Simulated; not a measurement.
# Ge8Er4Bi4, a composed functional: a self-consistent calculation at fixed positions

Program: an electronic-structure code (development build), plane waves with its own PAW datasets. The cell is a known structure type with other elements put in, at an estimated volume. It was generated, and needn't be a real material.

## Input

Lengths are in Å, energies in eV and positions fractional. Keys for the starting density, mixing and convergence are left out.

```yaml
crystal:
  lattice:
    - [0.0, 0.0, 9.513823]
    - [4.519442, 0.0, 0.0]
    - [2.259721, 8.50807, -4.756912]
  atoms:
    - { symbol: Ge, position: [0.588, 0.412, 0.176] }
    - { symbol: Ge, position: [0.412, 0.588, 0.824] }
    - { symbol: Er, position: [0.7171, 0.7829, 0.4342] }
    - { symbol: Er, position: [0.2829, 0.2171, 0.5658] }
    - { symbol: Ge, position: [0.6412, 0.2064, 0.5872] }
    - { symbol: Ge, position: [0.054, 0.7936, 0.4128] }
    - { symbol: Ge, position: [0.3588, 0.7936, 0.4128] }
    - { symbol: Ge, position: [0.946, 0.2064, 0.5872] }
    - { symbol: Bi, position: [0.3905, 0.3566, 0.2868] }
    - { symbol: Bi, position: [0.1037, 0.6434, 0.7132] }
    - { symbol: Bi, position: [0.6095, 0.6434, 0.7132] }
    - { symbol: Bi, position: [0.8963, 0.3566, 0.2868] }
    - { symbol: Ge, position: [0.0707, 0.4293, 0.1414] }
    - { symbol: Ge, position: [0.9293, 0.5707, 0.8586] }
    - { symbol: Er, position: [0.268, 0.0, 0.0] }
    - { symbol: Er, position: [0.732, 0.0, 0.0] }
kpoints:
  mp_grid: { grid: [2, 4, 2], shift: [0.0, 0.0, 0.0] }
magnetization:
  spin_polarized: false
scf:
  occupations: { method: methfessel_paxton, width: 0.0301 }
hamiltonian:
  pseudopotentials: { kind: paw }
  xc: { exchange: r2scan, correlation: pbe }
basis:
  ecutwfc: 500
```

## Result

- Free energy: -132427.4988 eV per cell, -8276.7187 eV per atom (its zero depends on the PAW datasets)
- Energy extrapolated to zero smearing: -132427.4988 eV per cell
- Valence electrons: 260
- k-points at the start of the run: 12 (the crystal's symmetry wasn't imposed)
- Spin: not polarised

Electrons near each atom are the smooth valence density's integral over a sphere (radii in Å: Ge 1.40, Er 1.40, Bi 1.40). The spheres may overlap, only waves up to 11 Å⁻¹ are summed, and the values aren't ionic charges.

| Atom | Electrons |
|---|---|
| Ge 1 | 13.09 |
| Ge 2 | 13.09 |
| Er 3 | 20.05 |
| Er 4 | 20.05 |
| Ge 5 | 13.13 |
| Ge 6 | 13.13 |
| Ge 7 | 13.13 |
| Ge 8 | 13.13 |
| Bi 9 | 13.13 |
| Bi 10 | 13.13 |
| Bi 11 | 13.13 |
| Bi 12 | 13.13 |
| Ge 13 | 13.03 |
| Ge 14 | 13.03 |
| Er 15 | 19.89 |
| Er 16 | 19.89 |

Long-wave Fourier components of the smooth valence density, as its integral over the cell times exp(-iG·r), in electrons:

| h k l | d, Å | Re | Im |
|---|---|---|---|
| 0 0 1 | 8.508 | -25.7 | 0.00 |
| 1 0 -1 | 8.304 | -2.84 | 0.00 |
| 1 0 0 | 8.304 | -2.84 | 0.00 |
| 1 0 -2 | 4.872 | 4.02 | 0.00 |
| 1 0 1 | 4.872 | 4.02 | 0.00 |
| 2 0 -1 | 4.757 | -12.3 | 0.00 |
| 0 1 0 | 4.368 | -12.4 | 0.00 |
| 0 1 1 | 4.368 | -12.4 | 0.00 |
| 0 0 2 | 4.254 | 23.0 | 0.00 |
| 2 0 -2 | 4.152 | -17.9 | -0.01 |
| 2 0 0 | 4.152 | -17.9 | 0.00 |
| 1 1 0 | 4.082 | -12.9 | 0.00 |
| 1 -1 -1 | 4.082 | -12.9 | 0.00 |
| 1 1 -1 | 3.680 | 1.29 | 0.00 |

This state isn't known to be the ground state.
